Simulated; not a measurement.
# Pb4Pt8O16, r2SCAN: a self-consistent calculation at fixed positions

Program: an electronic-structure code (development build), plane waves with its own PAW datasets. The cell is strained, with displaced atoms. It was generated, and needn't be a real material.

## Input

Lengths are in Å, energies in eV and positions fractional. Keys for the starting density, mixing and convergence are left out.

```yaml
crystal:
  lattice:
    - [6.198768, 0.002404, 0.104934]
    - [-2.871877, 6.012781, -0.099711]
    - [-0.128943, 2.709546, 9.930021]
  atoms:
    - { symbol: Pb, position: [0.676708, 0.785119, 0.069536] }
    - { symbol: Pb, position: [0.181758, 0.293359, 0.573542] }
    - { symbol: Pb, position: [0.826185, 0.719115, 0.426797] }
    - { symbol: Pb, position: [0.327162, 0.214676, 0.927588] }
    - { symbol: Pt, position: [0.756938, 0.256928, 0.246484] }
    - { symbol: Pt, position: [0.249256, 0.748456, 0.74517] }
    - { symbol: Pt, position: [0.255139, 0.758742, 0.247833] }
    - { symbol: Pt, position: [0.746859, 0.254123, 0.750797] }
    - { symbol: Pt, position: [0.000671, 0.499216, 0.997552] }
    - { symbol: Pt, position: [0.501253, 0.996856, 0.496968] }
    - { symbol: Pt, position: [0.251821, 0.249787, 0.253582] }
    - { symbol: Pt, position: [0.748445, 0.747664, 0.754187] }
    - { symbol: O, position: [0.415045, 0.110579, 0.17639] }
    - { symbol: O, position: [0.921271, 0.60716, 0.674143] }
    - { symbol: O, position: [0.069906, 0.389064, 0.321665] }
    - { symbol: O, position: [0.576194, 0.898981, 0.821575] }
    - { symbol: O, position: [0.275468, 0.433231, 0.061127] }
    - { symbol: O, position: [0.78151, 0.940219, 0.559442] }
    - { symbol: O, position: [0.212409, 0.05699, 0.440636] }
    - { symbol: O, position: [0.726363, 0.562073, 0.943526] }
    - { symbol: O, position: [0.074052, 0.766581, 0.085764] }
    - { symbol: O, position: [0.570055, 0.263441, 0.58765] }
    - { symbol: O, position: [0.420913, 0.737973, 0.410568] }
    - { symbol: O, position: [0.918786, 0.237275, 0.913282] }
    - { symbol: O, position: [0.889956, 0.036497, 0.241924] }
    - { symbol: O, position: [0.379822, 0.537025, 0.7406] }
    - { symbol: O, position: [0.619645, 0.475596, 0.258679] }
    - { symbol: O, position: [0.112571, 0.968817, 0.756218] }
kpoints:
  mp_grid: { grid: [3, 3, 2], shift: [0.0, 0.5, 0.0] }
magnetization:
  spin_polarized: false
scf:
  occupations: { method: fermi_dirac }
  lower_state_search: "off"
hamiltonian:
  pseudopotentials: { kind: paw }
  xc: r2scan
basis:
  ecutwfc: 500
```

## Result

- Free energy: -157056.2849 eV per cell, -5609.1530 eV per atom (its zero depends on the PAW datasets)
- Energy extrapolated to zero smearing: -157056.1344 eV per cell
- Valence electrons: 296
- k-points at the start of the run: 10
- Spin: not polarised

Electrons near each atom are the smooth valence density's integral over a sphere (radii in Å: Pb 1.40, Pt 1.40, O 0.95). The spheres may overlap, only waves up to 11 Å⁻¹ are summed, and the values aren't ionic charges.

| Atom | Electrons |
|---|---|
| Pb 1 | 11.85 |
| Pb 2 | 11.83 |
| Pb 3 | 11.85 |
| Pb 4 | 11.83 |
| Pt 5 | 17.28 |
| Pt 6 | 17.34 |
| Pt 7 | 17.15 |
| Pt 8 | 17.19 |
| Pt 9 | 17.30 |
| Pt 10 | 17.20 |
| Pt 11 | 17.54 |
| Pt 12 | 17.39 |
| O 13 | 5.74 |
| O 14 | 5.72 |
| O 15 | 5.73 |
| O 16 | 5.71 |
| O 17 | 5.70 |
| O 18 | 5.68 |
| O 19 | 5.69 |
| O 20 | 5.73 |
| O 21 | 5.64 |
| O 22 | 5.63 |
| O 23 | 5.67 |
| O 24 | 5.66 |
| O 25 | 5.67 |
| O 26 | 5.70 |
| O 27 | 5.66 |
| O 28 | 5.66 |

Long-wave Fourier components of the smooth valence density, as the integral over the cell of the density times exp(-iG·r), in electrons:

| h k l | d, Å | Re | Im |
|---|---|---|---|
| 0 0 1 | 9.953 | 0.29 | -0.05 |
| 0 1 0 | 5.815 | -0.43 | 0.25 |
| 0 1 1 | 5.693 | -49.6 | -2.28 |
| 1 0 0 | 5.557 | 0.43 | -0.15 |
| 1 -1 0 | 5.383 | -18.4 | -0.98 |
| 1 0 1 | 5.112 | -2.76 | 0.99 |
| 1 -1 -1 | 5.000 | -0.21 | -0.05 |
| 0 0 2 | 4.977 | -40.7 | 0.26 |
| 1 0 -1 | 4.628 | 36.3 | 2.33 |
| 0 1 -1 | 4.542 | -9.89 | 0.60 |
| 1 -1 1 | 4.508 | -0.43 | -1.51 |
| 0 1 2 | 4.372 | 0.63 | 1.74 |
| 1 0 2 | 3.942 | -1.59 | 0.60 |
| 1 -1 -2 | 3.902 | 14.4 | -0.02 |

This state isn't known to be the ground state.
